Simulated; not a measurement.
# Mn2Ta2N2, PBEsol +U with spin-orbit coupling: a self-consistent calculation at fixed positions

Program: an electronic-structure code (development build), plane waves with its own PAW datasets. The cell is a known structure type with other elements put in, at an estimated volume. It was generated, and needn't be a real material.

## Input

Lengths are in Å, energies in eV and positions fractional. Keys for the starting density, mixing and convergence are left out.

```yaml
crystal:
  lattice:
    - [2.987385, 0.0, 0.0]
    - [0.0, 2.987385, 0.0]
    - [0.0, 0.0, 7.562999]
  atoms:
    - { symbol: Mn, position: [0.0, 0.5, 0.9], spin: 4.5, spin_axis: [0.0, 0.0, 1.0] }
    - { symbol: Mn, position: [0.5, 0.0, 0.1], spin: -4.5, spin_axis: [0.0, 0.0, 1.0] }
    - { symbol: Ta, position: [0.0, 0.5, 0.335] }
    - { symbol: Ta, position: [0.5, 0.0, 0.665] }
    - { symbol: "N", position: [0.0, 0.5, 0.617] }
    - { symbol: "N", position: [0.5, 0.0, 0.383] }
kpoints:
  mp_grid: { grid: [6, 6, 3], shift: [0.5, 0.5, 0.0] }
magnetization:
  noncollinear: true
  spin_orbit: true
scf:
  occupations: { method: cold, width: 0.0326 }
hamiltonian:
  pseudopotentials: { kind: paw_fr }
  xc: pbesol
  hubbard:
    projectors: all-electron-ortho-atomic
    sites: [{ species: Mn, l: d, u_eff: 1.83 }]
basis:
  ecutwfc: 420
```

## Result

- Free energy: -28153.3430 eV per cell, -4692.2238 eV per atom (its zero depends on the PAW datasets)
- Energy extrapolated to zero smearing: -28153.3427 eV per cell
- Valence electrons: 66
- k-points at the start of the run: 15
- Spin: spinor wavefunctions
- Total spin moment of the cell: about (0.0, 0.0, 0.0) μB

Electrons near each atom are the smooth valence density's integral over a sphere (radii in Å: Mn 1.40, Ta 1.40, N 1.02). The spheres may overlap, only waves up to 11 Å⁻¹ are summed, and the values aren't ionic charges. The spin moments are the program's own, under a smooth weight round each atom that overlaps its neighbours', so an atom can show some of a neighbour's spin and they needn't add up to the total.

| Atom | Electrons | Spin moment (x, y, z), μB |
|---|---|---|
| Mn 1 | 14.72 | 0.00, 0.00, 3.11 |
| Mn 2 | 14.72 | 0.00, 0.00, -3.11 |
| Ta 3 | 11.78 | 0.00, 0.00, 0.07 |
| Ta 4 | 11.78 | 0.00, 0.00, -0.07 |
| N 5 | 5.19 | 0.00, 0.00, 0.09 |
| N 6 | 5.19 | 0.00, 0.00, -0.09 |

Eigenvalues of the Hubbard occupation matrices (spin and orbital together):

- Mn 1 3d: 0.16 0.17 0.24 0.25 0.26 0.91 0.91 0.91 0.92 0.95
- Mn 2 3d: 0.16 0.17 0.24 0.25 0.26 0.91 0.91 0.91 0.92 0.95

Long-wave Fourier components of the smooth valence density, as its integral over the cell times exp(-iG·r), in electrons:

| h k l | d, Å | Re | Im |
|---|---|---|---|
| 0 0 1 | 7.563 | 4.11 | 0.00 |
| 0 0 2 | 3.781 | 0.06 | 0.00 |
| 0 1 1 | 2.779 | 0.00 | -5.54 |
| 0 1 -1 | 2.779 | 0.00 | 5.54 |
| 1 0 1 | 2.779 | 0.00 | 5.54 |
| 1 0 -1 | 2.779 | 0.00 | -5.54 |
| 0 0 3 | 2.521 | 8.03 | 0.00 |
| 0 1 2 | 2.344 | 0.00 | -19.3 |
| 0 1 -2 | 2.344 | 0.00 | 19.3 |
| 1 0 2 | 2.344 | 0.00 | 19.3 |
| 1 0 -2 | 2.344 | 0.00 | -19.3 |
| 1 1 0 | 2.112 | -28.0 | 0.00 |
| 1 -1 0 | 2.112 | -28.0 | 0.00 |
| 1 1 1 | 2.034 | -5.39 | 0.00 |

This state isn't known to be the ground state.
